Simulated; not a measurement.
# I6Si2, PBE: a self-consistent calculation at fixed positions

Program: an electronic-structure code (development build), plane waves with its own PAW datasets. The cell is strained, with displaced atoms. It was generated, and needn't be a real material.

## Input

Lengths are in Å, energies in eV and positions fractional. Keys for the starting density, mixing and convergence are left out.

```yaml
crystal:
  lattice:
    - [7.262262, -0.127775, 0.21606]
    - [-3.741788, 6.228663, 0.012859]
    - [-3.44407, 2.263498, 7.412962]
  atoms:
    - { symbol: I, position: [0.373927, 0.218057, 0.262703] }
    - { symbol: I, position: [0.764876, 0.917509, 0.247056] }
    - { symbol: I, position: [0.09035, 0.603932, 0.264043] }
    - { symbol: I, position: [0.59047, 0.742692, 0.744236] }
    - { symbol: I, position: [0.219214, 0.082716, 0.763745] }
    - { symbol: I, position: [0.897074, 0.419583, 0.724629] }
    - { symbol: Si, position: [0.05888, 0.948098, 0.160712] }
    - { symbol: Si, position: [0.926668, 0.066303, 0.815256] }
kpoints:
  mp_grid: { grid: [3, 3, 3], shift: [0.5, 0.5, 0.5] }
magnetization:
  spin_polarized: false
scf:
  occupations: { method: fermi_dirac, width: 0.0106 }
  lower_state_search: "off"
hamiltonian:
  pseudopotentials: { kind: paw }
  xc: pbe
basis:
  ecutwfc: 420
```

## Result

- Free energy: -46350.7360 eV per cell, -5793.8420 eV per atom (its zero depends on the PAW datasets)
- Energy extrapolated to zero smearing: -46350.7360 eV per cell
- Valence electrons: 110
- k-points at the start of the run: 14
- Spin: not polarised

Electrons near each atom are the smooth valence density's integral over a sphere (radii in Å: I 1.40, Si 1.40). The spheres may overlap, only waves up to 11 Å⁻¹ are summed, and the values aren't ionic charges.

| Atom | Electrons |
|---|---|
| I 1 | 15.23 |
| I 2 | 15.17 |
| I 3 | 15.16 |
| I 4 | 15.12 |
| I 5 | 15.23 |
| I 6 | 15.11 |
| Si 7 | 3.80 |
| Si 8 | 3.65 |

Long-wave Fourier components of the smooth valence density, as its integral over the cell times exp(-iG·r), in electrons:

| h k l | d, Å | Re | Im |
|---|---|---|---|
| 0 0 1 | 7.466 | -0.94 | 0.01 |
| 1 -1 -1 | 6.059 | 9.28 | -1.31 |
| 1 0 0 | 6.040 | 10.8 | -1.10 |
| 0 1 0 | 5.877 | 8.39 | 1.89 |
| 1 -1 0 | 5.603 | 9.15 | -2.16 |
| 0 1 1 | 5.491 | 9.41 | -4.06 |
| 1 0 -1 | 5.233 | 8.27 | 0.18 |
| 1 0 1 | 4.296 | -6.10 | -2.18 |
| 1 -1 -2 | 4.135 | -8.69 | -1.64 |
| 0 1 -1 | 4.062 | 2.72 | 4.35 |
| 0 0 2 | 3.733 | -71.6 | 0.70 |
| 1 -1 1 | 3.718 | 1.81 | 1.40 |
| 0 1 2 | 3.695 | -2.98 | 1.28 |
| 1 -2 -1 | 3.631 | -31.8 | -1.26 |

This state isn't known to be the ground state.
